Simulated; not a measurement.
# S4O8, BLYP: a self-consistent calculation at fixed positions

Program: an electronic-structure code (development build), plane waves with its own PAW datasets. The cell is a slab in vacuum. It was generated, and needn't be a real material.

## Input

Lengths are in Å, energies in eV and positions fractional. Keys for the starting density, mixing and convergence are left out.

```yaml
crystal:
  lattice:
    - [4.257637, 0.0, 0.0]
    - [0.279988, -4.311449, 0.0]
    - [0.0, 0.0, 21.23668]
  atoms:
    - { symbol: S, position: [0.016202, 0.003136, 0.124295] }
    - { symbol: S, position: [0.065583, 0.017624, 0.406531] }
    - { symbol: S, position: [0.53295, 0.505009, 0.266034] }
    - { symbol: S, position: [0.580359, 0.513506, 0.549657] }
    - { symbol: O, position: [0.275794, 0.965645, 0.083926] }
    - { symbol: O, position: [0.333574, 0.9718, 0.365735] }
    - { symbol: O, position: [0.984572, 0.274173, 0.160804] }
    - { symbol: O, position: [0.045192, 0.271731, 0.447601] }
    - { symbol: O, position: [0.767751, 0.459294, 0.020583] }
    - { symbol: O, position: [0.82625, 0.483725, 0.305894] }
    - { symbol: O, position: [0.512371, 0.78513, 0.224471] }
    - { symbol: O, position: [0.554222, 0.77666, 0.509797] }
kpoints:
  mp_grid: { grid: [4, 4, 1], shift: [0.5, 0.0, 0.0] }
magnetization:
  spin_polarized: false
scf:
  occupations: { method: gaussian, width: 0.0263 }
hamiltonian:
  pseudopotentials: { kind: paw }
  xc: blyp
basis:
  ecutwfc: 420
```

## Result

- Free energy: -8164.9709 eV per cell, -680.4142 eV per atom (its zero depends on the PAW datasets)
- Energy extrapolated to zero smearing: -8164.9608 eV per cell
- Valence electrons: 72
- k-points at the start of the run: 8
- Spin: not polarised

Electrons near each atom are the smooth valence density's integral over a sphere (radii in Å: S 1.32, O 0.95). The spheres may overlap, only waves up to 11 Å⁻¹ are summed, and the values aren't ionic charges.

| Atom | Electrons |
|---|---|
| S 1 | 8.16 |
| S 2 | 8.00 |
| S 3 | 7.11 |
| S 4 | 6.34 |
| O 5 | 5.90 |
| O 6 | 5.87 |
| O 7 | 5.93 |
| O 8 | 5.94 |
| O 9 | 5.06 |
| O 10 | 5.76 |
| O 11 | 5.77 |
| O 12 | 5.85 |

Long-wave Fourier components of the smooth valence density, as its integral over the cell times exp(-iG·r), in electrons:

| h k l | d, Å | Re | Im |
|---|---|---|---|
| 0 0 1 | 21.237 | -9.21 | -37.8 |
| 0 0 2 | 10.618 | 7.07 | -3.68 |
| 0 0 3 | 7.079 | -6.19 | -7.24 |
| 0 0 4 | 5.309 | 3.18 | -5.30 |
| 0 1 0 | 4.311 | 0.46 | 0.07 |
| 1 0 0 | 4.249 | -0.19 | 1.97 |
| 0 0 5 | 4.247 | -3.02 | 0.01 |
| 0 1 1 | 4.225 | -0.04 | -5.95 |
| 0 1 -1 | 4.225 | 1.88 | 0.38 |
| 1 0 1 | 4.166 | 4.35 | -1.89 |
| 1 0 -1 | 4.166 | 7.38 | 4.04 |
| 0 1 2 | 3.995 | 3.71 | -2.35 |
| 0 1 -2 | 3.995 | 1.22 | -1.57 |
| 1 0 2 | 3.945 | 4.01 | 0.28 |

This state isn't known to be the ground state.
